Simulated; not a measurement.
# TiS4Cu2Ge, r2SCAN +U: a self-consistent calculation at fixed positions

Program: an electronic-structure code (development build), plane waves with its own PAW datasets. The cell is a known structure type with other elements put in, at an estimated volume. It was generated, and needn't be a real material.

## Input

Lengths are in Å, energies in eV and positions fractional. Keys for the starting density, mixing and convergence are left out.

```yaml
crystal:
  lattice:
    - [0.0, 5.3049077, 0.0]
    - [5.3049077, 0.0, 0.0]
    - [2.65245385, 2.65245385, -5.24455336]
  atoms:
    - { symbol: Ti, position: [0.0, 0.0, 0.0] }
    - { symbol: S, position: [0.387, 0.387, 0.736] }
    - { symbol: S, position: [0.613, 0.123, 0.264] }
    - { symbol: S, position: [0.877, 0.877, 0.736] }
    - { symbol: S, position: [0.123, 0.613, 0.264] }
    - { symbol: Cu, position: [0.75, 0.25, 0.5] }
    - { symbol: Cu, position: [0.25, 0.75, 0.5] }
    - { symbol: Ge, position: [0.5, 0.5, 0.0] }
kpoints:
  mp_grid: { grid: [4, 4, 4], shift: [0.0, 0.0, 0.0] }
magnetization:
  spin_polarized: true
scf:
  occupations: { method: gaussian, width: 0.142 }
hamiltonian:
  pseudopotentials: { kind: paw }
  xc: r2scan
  hubbard:
    projectors: all-electron-ortho-atomic
    sites: [{ species: Cu, l: d, u_eff: 5.17 }]
basis:
  ecutwfc: 500
```

## Result

- Free energy: -23696.8443 eV per cell, -2962.1055 eV per atom (its zero depends on the PAW datasets)
- Energy extrapolated to zero smearing: -23696.8247 eV per cell
- Valence electrons: 88
- k-points at the start of the run: 13
- Spin: collinear
- Total spin moment of the cell: about 1.3 μB

Electrons near each atom are the smooth valence density's integral over a sphere (radii in Å: Ti 1.40, S 1.32, Cu 1.40, Ge 1.40). The spheres may overlap, only waves up to 11 Å⁻¹ are summed, and the values aren't ionic charges. The spin moments are the program's own, from other spheres that don't overlap.

| Atom | Electrons | Spin moment, μB |
|---|---|---|
| Ti 1 | 11.12 | 0.92 |
| S 2 | 5.56 | -0.01 |
| S 3 | 5.56 | -0.01 |
| S 4 | 5.56 | -0.01 |
| S 5 | 5.56 | -0.01 |
| Cu 6 | 19.04 | 0.00 |
| Cu 7 | 19.04 | 0.00 |
| Ge 8 | 13.22 | 0.03 |

Long-wave Fourier components of the smooth valence density, as its integral over the cell times exp(-iG·r), in electrons:

| h k l | d, Å | Re | Im |
|---|---|---|---|
| 0 0 1 | 5.245 | -14.3 | 0.00 |
| 0 1 0 | 4.734 | -2.51 | 0.00 |
| 0 1 1 | 4.734 | -2.51 | 0.00 |
| 1 0 0 | 4.734 | -2.51 | 0.00 |
| 1 0 1 | 4.734 | -2.51 | 0.00 |
| 1 1 1 | 3.751 | -12.7 | 0.00 |
| 1 -1 0 | 3.751 | -12.7 | 0.00 |
| 1 1 0 | 3.051 | 46.5 | 10.9 |
| 1 1 2 | 3.051 | 46.5 | -10.9 |
| 1 -1 1 | 3.051 | 46.5 | 10.9 |
| 1 -1 -1 | 3.051 | 46.5 | -10.9 |
| 0 1 2 | 2.919 | -2.03 | 0.00 |
| 0 1 -1 | 2.919 | -2.03 | 0.00 |
| 1 0 2 | 2.919 | -2.03 | 0.00 |

This state isn't known to be the ground state.
